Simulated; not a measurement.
# Sb3CuHf2, HSE06: a self-consistent calculation at fixed positions

Program: an electronic-structure code (development build), plane waves with its own PAW datasets. The cell is strained, with displaced atoms. It was generated, and needn't be a real material.

## Input

Lengths are in Å, energies in eV and positions fractional. Keys for the starting density, mixing and convergence are left out.

```yaml
crystal:
  lattice:
    - [3.840084, -0.011376, 0.001463]
    - [-0.011376, 3.867295, -0.014569]
    - [0.003206, -0.03193, 8.460857]
  atoms:
    - { symbol: Sb, position: [0.487272, 0.486454, 0.992879], spin: 0.0 }
    - { symbol: Cu, position: [0.028465, 0.007473, 0.991229], spin: 1.0 }
    - { symbol: Hf, position: [0.985802, 0.508047, 0.726711], spin: 0.0 }
    - { symbol: Hf, position: [0.505516, 0.989558, 0.269566], spin: 0.0 }
    - { symbol: Sb, position: [0.999599, 0.494671, 0.383981], spin: 0.0 }
    - { symbol: Sb, position: [0.528081, 0.027368, 0.610592], spin: 0.0 }
kpoints:
  mp_grid: { grid: [3, 3, 1], shift: [0, 0, 0] }
magnetization:
  spin_polarized: true
scf:
  occupations: { method: cold, width: 0.0375 }
hamiltonian:
  pseudopotentials: { kind: paw }
  xc: hse06
basis:
  ecutwfc: 420
```

## Result

The hybrid ran on the mesh above. Its free energy and density were then corrected to a 5×5×2 mesh, by adding the change that a PBE run showed between the two meshes.

- Free energy: -57535.9809 eV per cell, -9589.3301 eV per atom (its zero depends on the PAW datasets)
- Valence electrons: 116
- k-points at the start of the run: 5
- Spin: collinear
- Total spin moment of the cell: about -0.1 μB

Electrons near each atom are the smooth valence density's integral over a sphere (radii in Å: Sb 1.40, Cu 1.40, Hf 1.40). The spheres may overlap, only waves up to 11 Å⁻¹ are summed, and the values aren't ionic charges. The spin moments are the program's own, from other spheres that don't overlap.

| Atom | Electrons | Spin moment, μB |
|---|---|---|
| Sb 1 | 13.30 | 0.09 |
| Cu 2 | 18.62 | 0.11 |
| Hf 3 | 23.98 | 0.09 |
| Hf 4 | 23.93 | 0.07 |
| Sb 5 | 13.36 | -0.01 |
| Sb 6 | 13.38 | -0.01 |

Long-wave Fourier components of the smooth valence density, as its integral over the cell times exp(-iG·r), in electrons:

| h k l | d, Å | Re | Im |
|---|---|---|---|
| 0 0 1 | 8.461 | 4.56 | 1.20 |
| 0 0 2 | 4.230 | -9.21 | 2.00 |
| 0 1 0 | 3.867 | 5.21 | -1.53 |
| 1 0 0 | 3.840 | 5.27 | 0.66 |
| 0 1 -1 | 3.527 | 4.62 | 23.9 |
| 0 1 1 | 3.507 | 7.13 | -24.5 |
| 1 0 1 | 3.498 | 3.05 | 19.7 |
| 1 0 -1 | 3.496 | 6.96 | -30.2 |
| 0 1 -2 | 2.865 | 7.17 | 3.45 |
| 1 0 2 | 2.844 | 7.33 | 3.63 |
| 0 1 2 | 2.844 | 5.08 | -10.5 |
| 1 0 -2 | 2.842 | 3.15 | -13.5 |
| 0 0 3 | 2.820 | 44.5 | 4.38 |
| 1 -1 0 | 2.733 | -26.5 | -2.24 |

This state isn't known to be the ground state.
